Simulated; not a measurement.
# Se6IrSb2, a composed functional: a self-consistent calculation at fixed positions

Program: an electronic-structure code (development build), plane waves with its own PAW datasets. The cell is a known structure type with other elements put in, at an estimated volume. It was generated, and needn't be a real material.

## Input

Lengths are in Å, energies in eV and positions fractional. Keys for the starting density, mixing and convergence are left out.

```yaml
crystal:
  lattice:
    - [8.204411, 0.0, 0.0]
    - [-4.102205, 7.105233, 0.0]
    - [0.0, 0.0, 4.216854]
  atoms:
    - { symbol: Se, position: [0.236, 0.0, 0.0] }
    - { symbol: Se, position: [0.764, 0.764, 0.0] }
    - { symbol: Se, position: [0.0, 0.236, 0.0] }
    - { symbol: Se, position: [0.597, 0.0, 0.5] }
    - { symbol: Se, position: [0.403, 0.403, 0.5] }
    - { symbol: Se, position: [0.0, 0.597, 0.5] }
    - { symbol: Ir, position: [0.0, 0.0, 0.5] }
    - { symbol: Sb, position: [0.3333, 0.6667, 0.0] }
    - { symbol: Sb, position: [0.6667, 0.3333, 0.0] }
kpoints:
  mp_grid: { grid: [3, 3, 4], shift: [0.0, 0.0, 0.5] }
magnetization:
  spin_polarized: false
scf:
  occupations: { method: methfessel_paxton, width: 0.0226 }
  lower_state_search: "off"
hamiltonian:
  pseudopotentials: { kind: paw }
  xc: { exchange: { rpw86: 0.74, pbe: 0.26 }, correlation: lyp }
basis:
  ecutwfc: 420
```

## Result

- Free energy: -57974.1564 eV per cell, -6441.5729 eV per atom (its zero depends on the PAW datasets)
- Energy extrapolated to zero smearing: -57974.1556 eV per cell
- Valence electrons: 143
- k-points at the start of the run: 8
- Spin: not polarised

Electrons near each atom are the smooth valence density's integral over a sphere (radii in Å: Se 1.40, Ir 1.40, Sb 1.40). The spheres may overlap, only waves up to 11 Å⁻¹ are summed, and the values aren't ionic charges.

| Atom | Electrons |
|---|---|
| Se 1 | 14.71 |
| Se 2 | 14.71 |
| Se 3 | 14.71 |
| Se 4 | 14.73 |
| Se 5 | 14.73 |
| Se 6 | 14.73 |
| Ir 7 | 15.41 |
| Sb 8 | 12.74 |
| Sb 9 | 12.74 |

Long-wave Fourier components of the smooth valence density, as its integral over the cell times exp(-iG·r), in electrons:

| h k l | d, Å | Re | Im |
|---|---|---|---|
| 0 1 0 | 7.105 | 9.87 | 0.00 |
| 1 0 0 | 7.105 | 9.87 | 0.00 |
| 1 -1 0 | 7.105 | 9.86 | 0.00 |
| 0 0 1 | 4.217 | 9.08 | 0.00 |
| 1 1 0 | 4.102 | 7.17 | 3.54 |
| 2 -1 0 | 4.102 | 7.17 | -3.54 |
| 1 -2 0 | 4.102 | 7.17 | 3.54 |
| 0 1 1 | 3.626 | 0.29 | 0.00 |
| 0 1 -1 | 3.626 | 0.29 | 0.00 |
| 1 0 1 | 3.626 | 0.29 | 0.00 |
| 1 0 -1 | 3.626 | 0.29 | 0.00 |
| 1 -1 1 | 3.626 | 0.28 | 0.00 |
| 1 -1 -1 | 3.626 | 0.28 | 0.00 |
| 0 2 0 | 3.553 | 10.1 | 0.00 |

This state isn't known to be the ground state.
